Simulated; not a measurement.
# Ag4La4Br2, PBEsol: a self-consistent calculation at fixed positions

Program: an electronic-structure code (development build), plane waves with its own PAW datasets. The cell is a known structure type with other elements put in, at an estimated volume. It was generated, and needn't be a real material.

## Input

Lengths are in Å, energies in eV and positions fractional. Keys for the starting density, mixing and convergence are left out.

```yaml
crystal:
  lattice:
    - [8.572499, 0.0, 0.0]
    - [0.0, 8.572499, 0.0]
    - [0.0, 0.0, 4.289117]
  atoms:
    - { symbol: Ag, position: [0.3805, 0.8805, 0.0] }
    - { symbol: Ag, position: [0.1195, 0.3805, 0.0] }
    - { symbol: Ag, position: [0.6195, 0.1195, 0.0] }
    - { symbol: Ag, position: [0.8805, 0.6195, 0.0] }
    - { symbol: La, position: [0.17368, 0.67368, 0.5] }
    - { symbol: La, position: [0.32632, 0.17368, 0.5] }
    - { symbol: La, position: [0.82632, 0.32632, 0.5] }
    - { symbol: La, position: [0.67368, 0.82632, 0.5] }
    - { symbol: Br, position: [0.0, 0.0, 0.0] }
    - { symbol: Br, position: [0.5, 0.5, 0.0] }
kpoints:
  mp_grid: { grid: [2, 2, 4], shift: [0.5, 0.5, 0.0] }
magnetization:
  spin_polarized: false
scf:
  occupations: { method: methfessel_paxton, width: 0.0281 }
  lower_state_search: "off"
hamiltonian:
  pseudopotentials: { kind: paw }
  xc: pbesol
basis:
  ecutwfc: 420
```

## Result

- Free energy: -60210.1406 eV per cell, -6021.0141 eV per atom (its zero depends on the PAW datasets)
- Energy extrapolated to zero smearing: -60210.1394 eV per cell
- Valence electrons: 134
- k-points at the start of the run: 3
- Spin: not polarised

Electrons near each atom are the smooth valence density's integral over a sphere (radii in Å: Ag 1.40, La 1.40, Br 1.40). The spheres may overlap, only waves up to 11 Å⁻¹ are summed, and the values aren't ionic charges.

| Atom | Electrons |
|---|---|
| Ag 1 | 18.04 |
| Ag 2 | 18.04 |
| Ag 3 | 18.04 |
| Ag 4 | 18.04 |
| La 5 | 8.07 |
| La 6 | 8.07 |
| La 7 | 8.07 |
| La 8 | 8.07 |
| Br 9 | 5.94 |
| Br 10 | 5.94 |

Long-wave Fourier components of the smooth valence density, as its integral over the cell times exp(-iG·r), in electrons:

| h k l | d, Å | Re | Im |
|---|---|---|---|
| 1 1 0 | 6.062 | -32.4 | 0.00 |
| 1 -1 0 | 6.062 | -32.4 | 0.00 |
| 0 0 1 | 4.289 | 45.7 | 0.00 |
| 0 2 0 | 4.286 | -1.08 | 0.00 |
| 2 0 0 | 4.286 | -1.08 | 0.00 |
| 1 2 0 | 3.834 | 23.9 | 0.00 |
| 1 -2 0 | 3.834 | -23.9 | 0.00 |
| 2 1 0 | 3.834 | -23.9 | 0.00 |
| 2 -1 0 | 3.834 | 23.9 | 0.00 |
| 1 1 1 | 3.501 | -18.0 | 0.00 |
| 1 1 -1 | 3.501 | -18.0 | 0.00 |
| 1 -1 1 | 3.501 | -18.0 | 0.00 |
| 1 -1 -1 | 3.501 | -18.0 | 0.00 |
| 0 2 1 | 3.032 | 18.5 | 0.00 |

This state isn't known to be the ground state.
